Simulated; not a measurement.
# Tl4C2Hf2S8, r2SCAN: a self-consistent calculation at fixed positions

Program: an electronic-structure code (development build), plane waves with its own PAW datasets. The cell is a known structure type with other elements put in, at an estimated volume. It was generated, and needn't be a real material.

## Input

Lengths are in Å, energies in eV and positions fractional. Keys for the starting density, mixing and convergence are left out.

```yaml
crystal:
  lattice:
    - [0.0, 7.971852, 0.0]
    - [7.496235, -3.985926, 0.0]
    - [2.145708, 0.0, -6.139203]
  atoms:
    - { symbol: Tl, position: [0.62371, 0.49846, 0.76947] }
    - { symbol: Tl, position: [0.12525, 0.50154, 0.73053] }
    - { symbol: Tl, position: [0.37629, 0.50154, 0.23053] }
    - { symbol: Tl, position: [0.87475, 0.49846, 0.26947] }
    - { symbol: C, position: [0.62321, 0.0, 0.75] }
    - { symbol: C, position: [0.37679, 0.0, 0.25] }
    - { symbol: Hf, position: [0.12089, 0.0, 0.75] }
    - { symbol: Hf, position: [0.87911, 0.0, 0.25] }
    - { symbol: S, position: [0.1977, 0.1916, 0.9972] }
    - { symbol: S, position: [0.0061, 0.8084, 0.5028] }
    - { symbol: S, position: [0.8023, 0.8084, 0.0028] }
    - { symbol: S, position: [0.9939, 0.1916, 0.4972] }
    - { symbol: S, position: [0.4434, 0.2138, 0.5362] }
    - { symbol: S, position: [0.2296, 0.7862, 0.9638] }
    - { symbol: S, position: [0.5566, 0.7862, 0.4638] }
    - { symbol: S, position: [0.7704, 0.2138, 0.0362] }
kpoints:
  mp_grid: { grid: [3, 3, 3], shift: [0.0, 0.5, 0.5] }
magnetization:
  spin_polarized: false
scf:
  occupations: { method: fermi_dirac, width: 0.1216 }
  lower_state_search: "off"
hamiltonian:
  pseudopotentials: { kind: paw }
  xc: r2scan
basis:
  ecutwfc: 500
```

## Result

- Free energy: -85049.5170 eV per cell, -5315.5948 eV per atom (its zero depends on the PAW datasets)
- Energy extrapolated to zero smearing: -85049.4538 eV per cell
- Valence electrons: 160
- k-points at the start of the run: 10
- Spin: not polarised

Electrons near each atom are the smooth valence density's integral over a sphere (radii in Å: Tl 1.40, C 1.06, Hf 1.40, S 1.32). The spheres may overlap, only waves up to 11 Å⁻¹ are summed, and the values aren't ionic charges.

| Atom | Electrons |
|---|---|
| Tl 1 | 11.19 |
| Tl 2 | 11.19 |
| Tl 3 | 11.19 |
| Tl 4 | 11.19 |
| C 5 | 2.78 |
| C 6 | 2.78 |
| Hf 7 | 24.10 |
| Hf 8 | 24.10 |
| S 9 | 5.41 |
| S 10 | 5.41 |
| S 11 | 5.41 |
| S 12 | 5.41 |
| S 13 | 5.24 |
| S 14 | 5.24 |
| S 15 | 5.24 |
| S 16 | 5.24 |

Long-wave Fourier components of the smooth valence density, as its integral over the cell times exp(-iG·r), in electrons:

| h k l | d, Å | Re | Im |
|---|---|---|---|
| 0 1 0 | 7.077 | 21.5 | 0.00 |
| 1 0 0 | 6.946 | 34.4 | 0.00 |
| 1 -1 0 | 6.946 | 34.4 | 0.00 |
| 1 0 1 | 5.021 | 28.6 | 0.00 |
| 1 -1 -1 | 5.021 | -28.6 | 0.00 |
| 1 0 -1 | 4.270 | -27.6 | 0.00 |
| 1 -1 1 | 4.270 | 27.6 | 0.00 |
| 1 1 0 | 4.060 | 26.5 | 0.00 |
| 1 -2 0 | 4.060 | 26.5 | 0.00 |
| 2 -1 0 | 3.986 | -0.71 | 0.00 |
| 1 1 1 | 3.940 | 27.8 | 0.00 |
| 1 -2 -1 | 3.940 | -27.8 | 0.00 |
| 0 2 0 | 3.538 | 53.1 | 0.00 |
| 2 0 0 | 3.473 | 2.25 | 0.00 |

This state isn't known to be the ground state.
